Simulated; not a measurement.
# Bi2EuIF4, PBE: a self-consistent calculation at fixed positions

Program: an electronic-structure code (development build), plane waves with its own PAW datasets. The cell is a known structure type with other elements put in, then strained and with its atoms displaced. It was generated, and needn't be a real material.

## Input

Lengths are in Å, energies in eV and positions fractional. Keys for the starting density, mixing and convergence are left out.

```yaml
crystal:
  lattice:
    - [4.02148, -0.027878, -0.010125]
    - [-0.027878, 4.017863, -0.022807]
    - [-0.024673, -0.055578, 9.852287]
  atoms:
    - { symbol: Bi, position: [0.475859, 0.447027, 0.75139] }
    - { symbol: Bi, position: [0.472028, 0.479109, 0.259212] }
    - { symbol: Eu, position: [0.026089, 0.97618, 0.003235] }
    - { symbol: I, position: [0.017817, 0.00137, 0.494551] }
    - { symbol: F, position: [0.500433, 0.004556, 0.868701] }
    - { symbol: F, position: [0.02274, 0.488719, 0.853177] }
    - { symbol: F, position: [0.480183, 0.985531, 0.153086] }
    - { symbol: F, position: [0.976193, 0.457814, 0.148843] }
kpoints:
  mp_grid: { grid: [5, 5, 2], shift: [0.0, 0.5, 0.5] }
magnetization:
  spin_polarized: false
scf:
  occupations: { method: fermi_dirac }
  lower_state_search: "off"
hamiltonian:
  pseudopotentials: { kind: paw }
  xc: pbe
basis:
  ecutwfc: 420
```

## Result

- Free energy: -44300.3854 eV per cell, -5537.5482 eV per atom (its zero depends on the PAW datasets)
- Energy extrapolated to zero smearing: -44299.9306 eV per cell
- Valence electrons: 92
- k-points at the start of the run: 25
- Spin: not polarised

Electrons near each atom are the smooth valence density's integral over a sphere (radii in Å: Bi 1.40, Eu 1.40, I 1.40, F 0.96). The spheres may overlap, only waves up to 11 Å⁻¹ are summed, and the values aren't ionic charges.

| Atom | Electrons |
|---|---|
| Bi 1 | 12.84 |
| Bi 2 | 12.74 |
| Eu 3 | 14.83 |
| I 4 | 15.03 |
| F 5 | 6.77 |
| F 6 | 6.77 |
| F 7 | 6.76 |
| F 8 | 6.75 |

Long-wave Fourier components of the smooth valence density, as its integral over the cell times exp(-iG·r), in electrons:

| h k l | d, Å | Re | Im |
|---|---|---|---|
| 0 0 1 | 9.852 | 15.7 | -1.48 |
| 0 0 2 | 4.926 | -1.83 | 2.31 |
| 1 0 0 | 4.021 | 4.04 | -7.32 |
| 0 1 0 | 4.017 | 4.84 | -4.56 |
| 0 1 -1 | 3.735 | -1.30 | 1.69 |
| 1 0 -1 | 3.730 | -0.96 | -0.54 |
| 1 0 1 | 3.716 | -0.06 | -1.14 |
| 0 1 1 | 3.705 | 1.76 | 0.12 |
| 0 0 3 | 3.284 | -19.5 | 0.33 |
| 0 1 -2 | 3.131 | 37.1 | 6.14 |
| 1 0 -2 | 3.123 | 34.5 | 1.09 |
| 1 0 2 | 3.107 | 36.4 | -1.04 |
| 0 1 2 | 3.096 | 36.3 | 4.81 |
| 1 -1 0 | 2.862 | 12.3 | -3.47 |

This state isn't known to be the ground state.
